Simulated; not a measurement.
# Li2Ir5B6, r2SCAN: a self-consistent calculation at fixed positions

Program: an electronic-structure code (development build), plane waves with its own PAW datasets. The system is an isolated atom, molecule or cluster in a periodic box.

## Input

Lengths are in Å, energies in eV and positions fractional. Keys for the starting density, mixing and convergence are left out.

```yaml
crystal:
  lattice:
    - [15.251922, 0.0, 0.0]
    - [0.0, 15.251922, 0.0]
    - [0.0, 0.0, 15.251922]
  atoms:
    - { symbol: Li, position: [0.5, 0.5, 0.5] }
    - { symbol: Ir, position: [0.49521488, 0.571274956, 0.642861361] }
    - { symbol: B, position: [0.418509538, 0.612899531, 0.547620454] }
    - { symbol: Ir, position: [0.50478512, 0.428725044, 0.357138639] }
    - { symbol: Ir, position: [0.341804195, 0.571274956, 0.452379546] }
    - { symbol: B, position: [0.581490462, 0.387100469, 0.452379546] }
    - { symbol: B, position: [0.418509538, 0.529650382, 0.357138639] }
    - { symbol: Ir, position: [0.49521488, 0.571274956, 0.261897732] }
    - { symbol: B, position: [0.418509538, 0.529650382, 0.738102268] }
    - { symbol: B, position: [0.581490462, 0.672200294, 0.642861361] }
    - { symbol: B, position: [0.581490462, 0.470349618, 0.642861361] }
    - { symbol: Li, position: [0.337019075, 0.5, 0.595240907] }
    - { symbol: Ir, position: [0.658195805, 0.428725044, 0.547620454] }
kpoints:
  mp_grid: { grid: [1, 1, 1], shift: [0.0, 0.0, 0.0] }
magnetization:
  spin_polarized: false
scf:
  occupations: { method: fermi_dirac }
  lower_state_search: "off"
hamiltonian:
  pseudopotentials: { kind: paw }
  xc: r2scan
basis:
  ecutwfc: 500
```

## Result

- Free energy: -61070.6814 eV per cell, -4697.7447 eV per atom (its zero depends on the PAW datasets)
- Energy extrapolated to zero smearing: -61070.5011 eV per cell
- Valence electrons: 109
- k-points at the start of the run: 1
- Spin: not polarised

Electrons near each atom are the smooth valence density's integral over a sphere (radii in Å: Li 1.40, Ir 1.40, B 1.15). The spheres may overlap, only waves up to 11 Å⁻¹ are summed, and the values aren't ionic charges.

| Atom | Electrons |
|---|---|
| Li 1 | 3.25 |
| Ir 2 | 16.58 |
| B 3 | 2.97 |
| Ir 4 | 16.09 |
| Ir 5 | 16.15 |
| B 6 | 2.93 |
| B 7 | 3.25 |
| Ir 8 | 15.81 |
| B 9 | 2.41 |
| B 10 | 2.25 |
| B 11 | 2.79 |
| Li 12 | 2.74 |
| Ir 13 | 16.07 |

Long-wave Fourier components of the smooth valence density, as its integral over the cell times exp(-iG·r), in electrons:

| h k l | d, Å | Re | Im |
|---|---|---|---|
| 0 0 1 | 15.252 | -70.2 | -9.89 |
| 0 1 0 | 15.252 | -94.9 | 10.3 |
| 1 0 0 | 15.252 | -87.7 | -2.87 |
| 0 1 1 | 10.785 | 58.3 | 7.19 |
| 0 1 -1 | 10.785 | 63.5 | -11.6 |
| 1 0 1 | 10.785 | 44.5 | 12.2 |
| 1 0 -1 | 10.785 | 59.6 | -9.91 |
| 1 1 0 | 10.785 | 90.2 | -6.10 |
| 1 -1 0 | 10.785 | 62.6 | 13.1 |
| 1 1 1 | 8.806 | -47.4 | -10.9 |
| 1 1 -1 | 8.806 | -67.9 | 11.5 |
| 1 -1 1 | 8.806 | -30.3 | -13.0 |
| 1 -1 -1 | 8.806 | -34.8 | 6.03 |
| 0 0 2 | 7.626 | 7.12 | -2.69 |

This state isn't known to be the ground state.
